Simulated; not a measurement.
# PtF6Co, r2SCAN: a self-consistent calculation at fixed positions

Program: an electronic-structure code (development build), plane waves with its own PAW datasets. The cell is a crystal's, with a point defect. It was generated, and needn't be a real material.

## Input

Lengths are in Å, energies in eV and positions fractional. Keys for the starting density, mixing and convergence are left out.

```yaml
crystal:
  lattice:
    - [5.079104, -0.000299, 0.016794]
    - [-2.53981, 4.360848, 0.001374]
    - [0.015634, -2.896742, 4.632278]
  atoms:
    - { symbol: Pt, position: [0.017021, 0.000138, 0.058998] }
    - { symbol: F, position: [0.487652, 0.015042, 0.495228] }
    - { symbol: F, position: [0.226076, 0.858001, 0.725143] }
    - { symbol: F, position: [0.872308, 0.110108, 0.766444] }
    - { symbol: Co, position: [0.645255, 0.509695, 0.769445] }
    - { symbol: F, position: [0.80108, 0.098447, 0.268778] }
    - { symbol: F, position: [0.144379, 0.909017, 0.261718] }
    - { symbol: F, position: [0.344842, 0.479766, 0.210629] }
kpoints:
  mp_grid: { grid: [4, 5, 4], shift: [0.0, 0.5, 0.0] }
magnetization:
  spin_polarized: false
scf:
  occupations: { method: fermi_dirac }
  lower_state_search: "off"
hamiltonian:
  pseudopotentials: { kind: paw }
  xc: r2scan
basis:
  ecutwfc: 500
```

## Result

- Free energy: -22509.4909 eV per cell, -2813.6864 eV per atom (its zero depends on the PAW datasets)
- Energy extrapolated to zero smearing: -22509.3498 eV per cell
- Valence electrons: 77
- k-points at the start of the run: 42
- Spin: not polarised

Electrons near each atom are the smooth valence density's integral over a sphere (radii in Å: Pt 1.40, F 0.96, Co 1.39). The spheres may overlap, only waves up to 11 Å⁻¹ are summed, and the values aren't ionic charges.

| Atom | Electrons |
|---|---|
| Pt 1 | 19.35 |
| F 2 | 6.65 |
| F 3 | 6.65 |
| F 4 | 6.64 |
| Co 5 | 16.89 |
| F 6 | 6.95 |
| F 7 | 7.03 |
| F 8 | 6.73 |

Long-wave Fourier components of the smooth valence density, as the integral over the cell of the density times exp(-iG·r), in electrons:

| h k l | d, Å | Re | Im |
|---|---|---|---|
| 0 0 1 | 4.639 | 8.53 | 3.29 |
| 1 0 0 | 4.195 | 6.08 | 3.72 |
| 1 -1 0 | 4.182 | 15.5 | -7.06 |
| 0 1 -1 | 4.156 | 4.62 | 14.0 |
| 1 -1 1 | 3.718 | 32.4 | -0.92 |
| 0 1 0 | 3.703 | 17.0 | 0.34 |
| 1 0 -1 | 3.699 | 28.8 | 10.1 |
| 1 0 1 | 2.737 | 0.57 | -7.47 |
| 1 -1 -1 | 2.722 | 5.89 | 1.47 |
| 0 1 -2 | 2.714 | 11.2 | 4.24 |
| 2 -1 0 | 2.539 | 1.26 | 9.05 |
| 1 -2 1 | 2.523 | -5.11 | -8.13 |
| 1 1 -1 | 2.523 | -3.13 | -2.35 |
| 1 -1 2 | 2.354 | -3.77 | -2.17 |

This state isn't known to be the ground state. Spin polarisation was switched off, and a magnetic state may lie much lower.
